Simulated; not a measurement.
# Au2AsKO4, r2SCAN: a self-consistent calculation at fixed positions

Program: an electronic-structure code (development build), plane waves with its own PAW datasets. The cell is a known structure type with other elements put in, then strained and with its atoms displaced. It was generated, and needn't be a real material.

## Input

Lengths are in Å, energies in eV and positions fractional. Keys for the starting density, mixing and convergence are left out.

```yaml
crystal:
  lattice:
    - [-3.000229, 2.934075, 3.555501]
    - [3.011475, -2.948271, 3.576709]
    - [3.051039, 2.99908, -3.567334]
  atoms:
    - { symbol: Au, position: [0.265422, 0.775984, 0.538559] }
    - { symbol: Au, position: [0.771954, 0.238757, 0.513889] }
    - { symbol: As, position: [0.981953, 0.997601, 0.985462] }
    - { symbol: K, position: [0.49882, 0.535474, 0.02372] }
    - { symbol: O, position: [0.036077, 0.714501, 0.994859] }
    - { symbol: O, position: [0.277832, 0.260824, 0.305252] }
    - { symbol: O, position: [0.687023, 0.038139, 0.997018] }
    - { symbol: O, position: [0.941574, 0.974591, 0.676525] }
kpoints:
  mp_grid: { grid: [4, 4, 4], shift: [0.0, 0.0, 0.5] }
magnetization:
  spin_polarized: false
scf:
  occupations: { method: fermi_dirac, width: 0.0216 }
  lower_state_search: "off"
hamiltonian:
  pseudopotentials: { kind: paw }
  xc: r2scan
basis:
  ecutwfc: 500
```

## Result

- Free energy: -35003.4479 eV per cell, -4375.4310 eV per atom (its zero depends on the PAW datasets)
- Energy extrapolated to zero smearing: -35003.4479 eV per cell
- Valence electrons: 86
- k-points at the start of the run: 32
- Spin: not polarised

Electrons near each atom are the smooth valence density's integral over a sphere (radii in Å: Au 1.40, As 1.40, K 1.40, O 0.95). The spheres may overlap, only waves up to 11 Å⁻¹ are summed, and the values aren't ionic charges.

| Atom | Electrons |
|---|---|
| Au 1 | 17.64 |
| Au 2 | 17.69 |
| As 3 | 17.67 |
| K 4 | 7.84 |
| O 5 | 5.78 |
| O 6 | 5.82 |
| O 7 | 5.76 |
| O 8 | 5.92 |

Long-wave Fourier components of the smooth valence density, as its integral over the cell times exp(-iG·r), in electrons:

| h k l | d, Å | Re | Im |
|---|---|---|---|
| 0 1 0 | 4.626 | 18.0 | 0.94 |
| 1 0 -1 | 4.612 | 10.5 | -1.73 |
| 0 1 -1 | 4.570 | 11.8 | -0.22 |
| 1 0 0 | 4.552 | 13.1 | 1.52 |
| 0 0 1 | 4.276 | -4.70 | 4.94 |
| 1 -1 0 | 4.204 | -6.26 | 4.68 |
| 1 1 -1 | 3.566 | -9.76 | -0.05 |
| 1 -1 -1 | 3.031 | 30.8 | 3.81 |
| 1 -1 1 | 2.966 | 28.0 | -4.37 |
| 1 1 -2 | 2.740 | 34.8 | 15.3 |
| 1 1 0 | 2.738 | 33.7 | 8.17 |
| 0 2 -1 | 2.726 | 34.9 | -12.3 |
| 2 0 -1 | 2.713 | 36.6 | -12.6 |
| 0 1 1 | 2.541 | -2.14 | 11.1 |

This state isn't known to be the ground state.
